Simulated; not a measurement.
# O2HgRb2, PBE with spin-orbit coupling: a self-consistent calculation at fixed positions

Program: an electronic-structure code (development build), plane waves with its own PAW datasets. The cell is a known structure type with other elements put in, at an estimated volume. It was generated, and needn't be a real material.

## Input

Lengths are in Å, energies in eV and positions fractional. Keys for the starting density, mixing and convergence are left out.

```yaml
crystal:
  lattice:
    - [0.0, 4.307446, 0.0]
    - [4.307446, 0.0, 0.0]
    - [2.153723, 2.153723, -7.184027]
  atoms:
    - { symbol: O, position: [0.136, 0.136, 0.728] }
    - { symbol: O, position: [0.864, 0.864, 0.272] }
    - { symbol: Hg, position: [0.0, 0.0, 0.0] }
    - { symbol: Rb, position: [0.343, 0.343, 0.314] }
    - { symbol: Rb, position: [0.657, 0.657, 0.686] }
kpoints:
  mp_grid: { grid: [4, 4, 3], shift: [0.5, 0.5, 0.5] }
magnetization:
  noncollinear: true
  spin_orbit: true
scf:
  occupations: { method: fermi_dirac }
hamiltonian:
  pseudopotentials: { kind: paw_fr }
  xc: pbe
basis:
  ecutwfc: 420
```

## Result

- Free energy: -21524.9436 eV per cell, -4304.9887 eV per atom (its zero depends on the PAW datasets)
- Energy extrapolated to zero smearing: -21524.9436 eV per cell
- Valence electrons: 50
- k-points at the start of the run: 16
- Spin: spinor wavefunctions, with every site's spin moment under 0.01 μB

Electrons near each atom are the smooth valence density's integral over a sphere (radii in Å: O 0.95, Hg 1.40, Rb 1.40). The spheres may overlap, only waves up to 11 Å⁻¹ are summed, and the values aren't ionic charges.

| Atom | Electrons |
|---|---|
| O 1 | 5.57 |
| O 2 | 5.57 |
| Hg 3 | 18.92 |
| Rb 4 | 7.46 |
| Rb 5 | 7.46 |

Long-wave Fourier components of the smooth valence density, as its integral over the cell times exp(-iG·r), in electrons:

| h k l | d, Å | Re | Im |
|---|---|---|---|
| 0 0 1 | 7.184 | 10.6 | 0.00 |
| 0 1 0 | 4.126 | 16.0 | 0.00 |
| 0 1 1 | 4.126 | 16.0 | 0.00 |
| 1 0 0 | 4.126 | 16.0 | 0.00 |
| 1 0 1 | 4.126 | 16.0 | 0.00 |
| 0 0 2 | 3.592 | -2.88 | 0.00 |
| 0 1 2 | 3.203 | 14.1 | 0.00 |
| 0 1 -1 | 3.203 | 14.1 | 0.00 |
| 1 0 2 | 3.203 | 14.1 | 0.00 |
| 1 0 -1 | 3.203 | 14.1 | 0.00 |
| 1 1 1 | 3.046 | 30.2 | 0.00 |
| 1 -1 0 | 3.046 | 30.2 | 0.00 |
| 1 1 0 | 2.804 | 7.48 | 0.00 |
| 1 1 2 | 2.804 | 7.48 | 0.00 |

This state isn't known to be the ground state.
